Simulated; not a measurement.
# F6CrCs2, PBE +U: a self-consistent calculation at fixed positions

Program: an electronic-structure code (development build), plane waves with its own PAW datasets. The cell is strained, with displaced atoms. It was generated, and needn't be a real material.

## Input

Lengths are in Å, energies in eV and positions fractional. Keys for the starting density, mixing and convergence are left out.

```yaml
crystal:
  lattice:
    - [0.041437, 4.474773, 4.452231]
    - [4.552864, 0.015741, 4.477927]
    - [4.50118, 4.448785, 0.067426]
  atoms:
    - { symbol: F, position: [0.819079, 0.179466, 0.219198] }
    - { symbol: F, position: [0.184879, 0.812857, 0.202117] }
    - { symbol: F, position: [0.208539, 0.783743, 0.856954] }
    - { symbol: F, position: [0.815362, 0.24077, 0.778153] }
    - { symbol: F, position: [0.172682, 0.205743, 0.813545] }
    - { symbol: F, position: [0.830458, 0.81482, 0.15355] }
    - { symbol: Cr, position: [0.991538, 0.977969, 0.048793] }
    - { symbol: Cs, position: [0.230739, 0.268856, 0.254902] }
    - { symbol: Cs, position: [0.70488, 0.746387, 0.761587] }
kpoints:
  mp_grid: { grid: [4, 4, 4], shift: [0.0, 0.5, 0.5] }
magnetization:
  spin_polarized: true
scf:
  occupations: { method: fermi_dirac }
hamiltonian:
  pseudopotentials: { kind: paw }
  xc: pbe
  hubbard:
    projectors: all-electron-ortho-atomic
    sites: [{ species: Cr, l: d, u: 1.82, j: 0.99 }]
basis:
  ecutwfc: 420
```

## Result

- Free energy: -19572.6810 eV per cell, -2174.7423 eV per atom (its zero depends on the PAW datasets)
- Energy extrapolated to zero smearing: -19572.6778 eV per cell
- Valence electrons: 74
- k-points at the start of the run: 32
- Spin: collinear
- Total spin moment of the cell: about 2.0 μB

Electrons near each atom are the smooth valence density's integral over a sphere (radii in Å: F 0.96, Cr 1.40, Cs 1.40). The spheres may overlap, only waves up to 11 Å⁻¹ are summed, and the values aren't ionic charges. The spin moments are the program's own, from other spheres that don't overlap.

| Atom | Electrons | Spin moment, μB |
|---|---|---|
| F 1 | 6.82 | 0.05 |
| F 2 | 6.94 | 0.04 |
| F 3 | 6.81 | 0.03 |
| F 4 | 6.70 | 0.01 |
| F 5 | 6.74 | 0.00 |
| F 6 | 7.03 | 0.04 |
| Cr 7 | 18.62 | 1.22 |
| Cs 8 | 6.70 | 0.00 |
| Cs 9 | 6.71 | 0.00 |

Eigenvalues of the Hubbard occupation matrices (spin up; spin down):

- Cr 7 3d: 0.30 0.32 0.35 0.96 0.97; 0.17 0.19 0.27 0.31 0.33

Long-wave Fourier components of the smooth valence density, as its integral over the cell times exp(-iG·r), in electrons:

| h k l | d, Å | Re | Im |
|---|---|---|---|
| 1 1 1 | 5.202 | 27.9 | -2.71 |
| 0 1 0 | 5.177 | 22.1 | 1.07 |
| 1 0 0 | 5.138 | 26.5 | -0.06 |
| 0 0 1 | 5.098 | 25.9 | -3.61 |
| 0 1 1 | 4.506 | 16.4 | -0.53 |
| 1 0 1 | 4.454 | 14.9 | -7.82 |
| 1 1 0 | 4.431 | 17.3 | -0.66 |
| 1 2 1 | 3.192 | 9.70 | -1.38 |
| 1 -1 0 | 3.171 | 9.33 | 1.73 |
| 1 1 2 | 3.164 | 10.6 | 1.63 |
| 2 1 1 | 3.156 | 11.3 | -1.30 |
| 1 0 -1 | 3.127 | 12.2 | 3.63 |
| 0 1 -1 | 3.126 | 8.33 | 11.5 |
| 1 2 2 | 2.726 | 4.41 | -0.06 |

This state isn't known to be the ground state.
